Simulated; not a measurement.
# ZnNi3N, a composed functional: a self-consistent calculation at fixed positions

Program: an electronic-structure code (development build), plane waves with its own PAW datasets. The cell is a known structure type with other elements put in, at an estimated volume. It was generated, and needn't be a real material.

## Input

Lengths are in Å, energies in eV and positions fractional. Keys for the starting density, mixing and convergence are left out.

```yaml
crystal:
  lattice:
    - [3.62122, 0.0, 0.0]
    - [0.0, 3.62122, 0.0]
    - [0.0, 0.0, 3.62122]
  atoms:
    - { symbol: Zn, position: [0.0, 0.0, 0.0] }
    - { symbol: Ni, position: [0.0, 0.5, 0.5], spin: 2.0 }
    - { symbol: Ni, position: [0.5, 0.0, 0.5], spin: -2.0 }
    - { symbol: Ni, position: [0.5, 0.5, 0.0], spin: 2.0 }
    - { symbol: "N", position: [0.5, 0.5, 0.5] }
kpoints:
  mp_grid: { grid: [5, 5, 5], shift: [0, 0, 0] }
magnetization:
  spin_polarized: true
scf:
  occupations: { method: fermi_dirac }
hamiltonian:
  pseudopotentials: { kind: paw }
  xc: { exchange: pbesol, correlation: pbesol, exx: { coeff: 0.212 } }
basis:
  ecutwfc: 420
```

## Result

- Free energy: -21106.2425 eV per cell, -4221.2485 eV per atom (its zero depends on the PAW datasets)
- Energy extrapolated to zero smearing: -21106.2326 eV per cell
- Valence electrons: 71
- k-points at the start of the run: 18
- Spin: collinear, with every site's spin moment under 0.01 μB

Electrons near each atom are the smooth valence density's integral over a sphere (radii in Å: Zn 1.40, Ni 1.38, N 1.02). The spheres may overlap, only waves up to 11 Å⁻¹ are summed, and the values aren't ionic charges.

| Atom | Electrons |
|---|---|
| Zn 1 | 11.66 |
| Ni 2 | 18.86 |
| Ni 3 | 18.86 |
| Ni 4 | 18.86 |
| N 5 | 5.43 |

Long-wave Fourier components of the smooth valence density, as its integral over the cell times exp(-iG·r), in electrons:

| h k l | d, Å | Re | Im |
|---|---|---|---|
| 0 0 1 | 3.621 | -9.21 | 0.00 |
| 0 1 0 | 3.621 | -9.21 | 0.00 |
| 1 0 0 | 3.621 | -9.21 | 0.00 |
| 0 1 1 | 2.561 | -2.07 | 0.00 |
| 0 1 -1 | 2.561 | -2.07 | 0.00 |
| 1 0 1 | 2.561 | -2.07 | 0.00 |
| 1 0 -1 | 2.561 | -2.07 | 0.00 |
| 1 1 0 | 2.561 | -2.07 | 0.00 |
| 1 -1 0 | 2.561 | -2.07 | 0.00 |
| 1 1 1 | 2.091 | 37.1 | 0.00 |
| 1 1 -1 | 2.091 | 37.1 | 0.00 |
| 1 -1 1 | 2.091 | 37.1 | 0.00 |
| 1 -1 -1 | 2.091 | 37.1 | 0.00 |
| 0 0 2 | 1.811 | 36.4 | 0.00 |

This state isn't known to be the ground state.
